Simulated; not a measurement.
# Rh6Lu2B2, PBE: a self-consistent calculation at fixed positions

Program: an electronic-structure code (development build), plane waves with its own PAW datasets. The cell is a slab in vacuum. It was generated, and needn't be a real material.

## Input

Lengths are in Å, energies in eV and positions fractional. Keys for the starting density, mixing and convergence are left out.

```yaml
crystal:
  lattice:
    - [4.024498, 0.0, 0.0]
    - [-0.006446, -4.026546, 0.0]
    - [0.0, 0.0, 18.912986]
  atoms:
    - { symbol: Rh, position: [0.517486, 0.962981, 0.051102] }
    - { symbol: Rh, position: [0.511515, 0.013151, 0.260867] }
    - { symbol: Rh, position: [0.018153, 0.511112, 0.048792] }
    - { symbol: Rh, position: [0.02951, 0.472912, 0.268064] }
    - { symbol: Rh, position: [0.501495, 0.552594, 0.161031] }
    - { symbol: Rh, position: [0.523512, 0.512803, 0.381527] }
    - { symbol: Lu, position: [0.997217, 0.020194, 0.164167] }
    - { symbol: Lu, position: [0.971672, 0.98972, 0.364055] }
    - { symbol: B, position: [0.465553, 0.502094, 0.050997] }
    - { symbol: B, position: [0.532123, 0.533423, 0.275426] }
kpoints:
  mp_grid: { grid: [5, 5, 1], shift: [0.0, 0.5, 0.0] }
magnetization:
  spin_polarized: false
scf:
  occupations: { method: fermi_dirac }
  lower_state_search: "off"
hamiltonian:
  pseudopotentials: { kind: paw }
  xc: pbe
basis:
  ecutwfc: 420
```

## Result

- Free energy: -68195.7937 eV per cell, -6819.5794 eV per atom (its zero depends on the PAW datasets)
- Energy extrapolated to zero smearing: -68195.6762 eV per cell
- Valence electrons: 158
- k-points at the start of the run: 13
- Spin: not polarised

Electrons near each atom are the smooth valence density's integral over a sphere (radii in Å: Rh 1.40, Lu 1.40, B 1.15). The spheres may overlap, only waves up to 11 Å⁻¹ are summed, and the values aren't ionic charges.

| Atom | Electrons |
|---|---|
| Rh 1 | 16.54 |
| Rh 2 | 16.85 |
| Rh 3 | 16.55 |
| Rh 4 | 16.81 |
| Rh 5 | 16.62 |
| Rh 6 | 16.38 |
| Lu 7 | 23.20 |
| Lu 8 | 23.08 |
| B 9 | 3.83 |
| B 10 | 3.71 |

Long-wave Fourier components of the smooth valence density, as its integral over the cell times exp(-iG·r), in electrons:

| h k l | d, Å | Re | Im |
|---|---|---|---|
| 0 0 1 | 18.913 | 24.3 | -113 |
| 0 0 2 | 9.457 | -26.3 | -9.75 |
| 0 0 3 | 6.304 | 19.2 | -22.1 |
| 0 0 4 | 4.728 | -17.3 | -14.9 |
| 0 1 0 | 4.027 | 10.2 | 5.15 |
| 1 0 0 | 4.024 | 9.50 | 4.34 |
| 0 1 1 | 3.938 | 0.38 | -7.06 |
| 0 1 -1 | 3.938 | -2.56 | 13.7 |
| 1 0 1 | 3.936 | 1.19 | -12.9 |
| 1 0 -1 | 3.936 | -5.11 | 5.29 |
| 0 0 5 | 3.783 | 18.9 | 3.21 |
| 0 1 2 | 3.705 | -6.07 | 4.68 |
| 0 1 -2 | 3.705 | -10.1 | 5.43 |
| 1 0 2 | 3.703 | -11.2 | 2.49 |

This state isn't known to be the ground state.
